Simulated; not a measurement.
# SrFeO2, r2SCAN0: a self-consistent calculation at fixed positions

Program: an electronic-structure code (development build), plane waves with its own PAW datasets. The cell matches entry 4124111 of the Crystallography Open Database, at 1.012 times its volume per atom.

## Input

Lengths are in Å, energies in eV and positions fractional. Keys for the starting density, mixing and convergence are left out.

```yaml
crystal:
  lattice:
    - [4.00732204, 0.0, 0.0]
    - [0.0, 4.00732204, 0.0]
    - [0.0, 0.0, 3.48895978]
  atoms:
    - { symbol: Sr, position: [0.5, 0.5, 0.5], spin: 0.0 }
    - { symbol: Fe, position: [0.0, 0.0, 0.0], spin: 4.0 }
    - { symbol: O, position: [0.5, 0.0, 0.0], spin: 0.0 }
    - { symbol: O, position: [0.0, 0.5, 0.0], spin: 0.0 }
kpoints:
  mp_grid: { grid: [5, 5, 5], shift: [0, 0, 0] }
magnetization:
  spin_polarized: true
scf:
  occupations: { method: fermi_dirac }
hamiltonian:
  pseudopotentials: { kind: paw }
  xc: r2scan0
basis:
  ecutwfc: 500
```

## Result

- Free energy: -9179.3377 eV per cell, -2294.8344 eV per atom (its zero depends on the PAW datasets)
- Energy extrapolated to zero smearing: -9179.3377 eV per cell
- Valence electrons: 38
- k-points at the start of the run: 18
- Spin: collinear
- Total spin moment of the cell: about 4.0 μB

Electrons near each atom are the smooth valence density's integral over a sphere (radii in Å: Sr 1.40, Fe 1.40, O 0.95). The spheres may overlap, only waves up to 11 Å⁻¹ are summed, and the values aren't ionic charges. The spin moments are the program's own, from other spheres that don't overlap.

| Atom | Electrons | Spin moment, μB |
|---|---|---|
| Sr 1 | 8.07 | -0.01 |
| Fe 2 | 15.62 | 3.52 |
| O 3 | 5.76 | 0.14 |
| O 4 | 5.76 | 0.14 |

Long-wave Fourier components of the smooth valence density, as its integral over the cell times exp(-iG·r), in electrons:

| h k l | d, Å | Re | Im |
|---|---|---|---|
| 0 1 0 | 4.007 | 6.63 | 0.00 |
| 1 0 0 | 4.007 | 6.63 | 0.00 |
| 0 0 1 | 3.489 | 16.7 | 0.00 |
| 1 1 0 | 2.834 | 6.45 | 0.00 |
| 1 -1 0 | 2.834 | 6.45 | 0.00 |
| 0 1 1 | 2.631 | 14.3 | 0.00 |
| 0 1 -1 | 2.631 | 14.3 | 0.00 |
| 1 0 1 | 2.631 | 14.3 | 0.00 |
| 1 0 -1 | 2.631 | 14.3 | 0.00 |
| 1 1 1 | 2.200 | -0.63 | 0.00 |
| 1 1 -1 | 2.200 | -0.63 | 0.00 |
| 1 -1 1 | 2.200 | -0.63 | 0.00 |
| 1 -1 -1 | 2.200 | -0.63 | 0.00 |
| 0 2 0 | 2.004 | 17.0 | 0.00 |

This state isn't known to be the ground state. A hybrid can settle in a wrong state on a partly filled d or f shell, so these values are doubtful.
